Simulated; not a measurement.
# NdO6BSn, r2SCAN: a self-consistent calculation at fixed positions

Program: an electronic-structure code (development build), plane waves with its own PAW datasets. The cell is a crystal's, with a point defect. It was generated, and needn't be a real material.

## Input

Lengths are in Å, energies in eV and positions fractional. Keys for the starting density, mixing and convergence are left out.

```yaml
crystal:
  lattice:
    - [2.493432, 4.373256, -0.003508]
    - [-2.507623, 4.381449, 0.011541]
    - [-2.519916, 1.468457, 5.67372]
  atoms:
    - { symbol: Nd, position: [0.003794, 0.004434, 0.998484] }
    - { symbol: O, position: [0.464429, 0.220874, 0.742175] }
    - { symbol: O, position: [0.325998, 0.722634, 0.748268] }
    - { symbol: O, position: [0.955932, 0.5908, 0.737732] }
    - { symbol: O, position: [0.550696, 0.78436, 0.261039] }
    - { symbol: O, position: [0.671079, 0.295158, 0.2563] }
    - { symbol: O, position: [0.058041, 0.411408, 0.26835] }
    - { symbol: B, position: [0.258575, 0.471306, 0.791657] }
    - { symbol: Sn, position: [0.50159, 0.996402, 0.50171] }
kpoints:
  mp_grid: { grid: [4, 5, 3], shift: [0.0, 0.0, 0.5] }
magnetization:
  spin_polarized: false
scf:
  occupations: { method: fermi_dirac }
  lower_state_search: standard
hamiltonian:
  pseudopotentials: { kind: paw }
  xc: r2scan
total_charge: -1
basis:
  ecutwfc: 500
```

## Result

- Free energy: -16941.2741 eV per cell, -1882.3638 eV per atom (its zero depends on the PAW datasets)
- Energy extrapolated to zero smearing: -16941.0335 eV per cell
- Valence electrons: 68
- k-points at the start of the run: 31
- Spin: not polarised

Electrons near each atom are the smooth valence density's integral over a sphere (radii in Å: Nd 1.40, O 0.95, B 1.15, Sn 1.40). The spheres may overlap, only waves up to 11 Å⁻¹ are summed, and the values aren't ionic charges.

| Atom | Electrons |
|---|---|
| Nd 1 | 11.33 |
| O 2 | 5.96 |
| O 3 | 5.91 |
| O 4 | 6.00 |
| O 5 | 5.51 |
| O 6 | 5.49 |
| O 7 | 5.53 |
| B 8 | 5.82 |
| Sn 9 | 12.33 |

Long-wave Fourier components of the smooth valence density, as its integral over the cell times exp(-iG·r), in electrons:

| h k l | d, Å | Re | Im |
|---|---|---|---|
| 0 0 1 | 5.665 | -2.20 | 2.15 |
| 1 1 0 | 4.237 | -6.10 | 1.52 |
| 0 1 1 | 4.219 | -5.98 | -1.46 |
| 1 0 0 | 4.197 | -6.27 | -1.89 |
| 1 1 1 | 3.894 | 8.51 | 0.51 |
| 1 0 -1 | 3.869 | 7.60 | -0.77 |
| 0 1 0 | 3.861 | 7.44 | -0.17 |
| 0 1 2 | 3.048 | 24.0 | -0.87 |
| 1 1 -1 | 3.046 | 24.6 | -0.31 |
| 1 0 1 | 3.028 | 23.1 | -0.55 |
| 0 0 2 | 2.832 | -13.0 | 1.27 |
| 1 1 2 | 2.687 | 2.90 | -1.74 |
| 1 0 -2 | 2.681 | 2.24 | 0.75 |
| 0 1 -1 | 2.670 | 3.06 | 0.40 |

This state isn't known to be the ground state.
